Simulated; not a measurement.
# FeKS2O8, PBE: a self-consistent calculation at fixed positions

Program: an electronic-structure code (development build), plane waves with its own PAW datasets. The cell is disordered. It was generated, and needn't be a real material.

## Input

Lengths are in Å, energies in eV and positions fractional. Keys for the starting density, mixing and convergence are left out.

```yaml
crystal:
  lattice:
    - [6.139153, 0.325381, -0.984726]
    - [-0.551501, 4.633718, -0.098788]
    - [0.31729, 0.705834, 6.00641]
  atoms:
    - { symbol: Fe, position: [0.891797, 0.748263, 0.70694] }
    - { symbol: K, position: [0.709116, 0.447424, 0.195536] }
    - { symbol: S, position: [0.20207, 0.573958, 0.033876] }
    - { symbol: S, position: [0.297269, 0.58804, 0.450677] }
    - { symbol: O, position: [0.582302, 0.909107, 0.456471] }
    - { symbol: O, position: [0.027099, 0.142133, 0.979588] }
    - { symbol: O, position: [0.760054, 0.227867, 0.741886] }
    - { symbol: O, position: [0.020293, 0.007485, 0.371848] }
    - { symbol: O, position: [0.453896, 0.945236, 0.019121] }
    - { symbol: O, position: [0.256664, 0.119021, 0.776032] }
    - { symbol: O, position: [0.023338, 0.308533, 0.584097] }
    - { symbol: O, position: [0.317658, 0.047208, 0.281382] }
kpoints:
  mp_grid: { grid: [3, 4, 3], shift: [0.5, 0.0, 0.0] }
magnetization:
  spin_polarized: false
scf:
  occupations: { method: fermi_dirac }
  lower_state_search: "off"
hamiltonian:
  pseudopotentials: { kind: paw }
  xc: pbe
basis:
  ecutwfc: 420
```

## Result

- Free energy: -12328.7482 eV per cell, -1027.3957 eV per atom (its zero depends on the PAW datasets)
- Energy extrapolated to zero smearing: -12328.4789 eV per cell
- Valence electrons: 85
- k-points at the start of the run: 19
- Spin: not polarised

Electrons near each atom are the smooth valence density's integral over a sphere (radii in Å: Fe 1.40, K 1.40, S 1.32, O 0.95). The spheres may overlap, only waves up to 11 Å⁻¹ are summed, and the values aren't ionic charges.

| Atom | Electrons |
|---|---|
| Fe 1 | 14.75 |
| K 2 | 7.83 |
| S 3 | 4.86 |
| S 4 | 4.78 |
| O 5 | 5.27 |
| O 6 | 5.22 |
| O 7 | 5.23 |
| O 8 | 5.23 |
| O 9 | 5.24 |
| O 10 | 5.16 |
| O 11 | 5.26 |
| O 12 | 5.19 |

Long-wave Fourier components of the smooth valence density, as its integral over the cell times exp(-iG·r), in electrons:

| h k l | d, Å | Re | Im |
|---|---|---|---|
| 1 0 0 | 6.187 | 13.4 | 0.92 |
| 0 0 1 | 6.005 | -4.64 | 7.26 |
| 0 1 0 | 4.643 | 11.9 | 0.41 |
| 1 0 -1 | 4.528 | 3.91 | -19.3 |
| 1 0 1 | 4.120 | -12.0 | 10.6 |
| 0 1 1 | 3.830 | -3.72 | -4.15 |
| 1 -1 0 | 3.812 | 2.14 | -5.53 |
| 1 1 0 | 3.622 | -7.37 | -8.53 |
| 0 1 -1 | 3.534 | 2.14 | -5.29 |
| 1 -1 -1 | 3.419 | -5.53 | -8.75 |
| 1 1 1 | 3.115 | -7.50 | -13.7 |
| 2 0 0 | 3.093 | 0.67 | 7.55 |
| 1 1 -1 | 3.089 | 13.7 | 3.54 |
| 1 -1 1 | 3.049 | -2.05 | 0.90 |

This state isn't known to be the ground state.
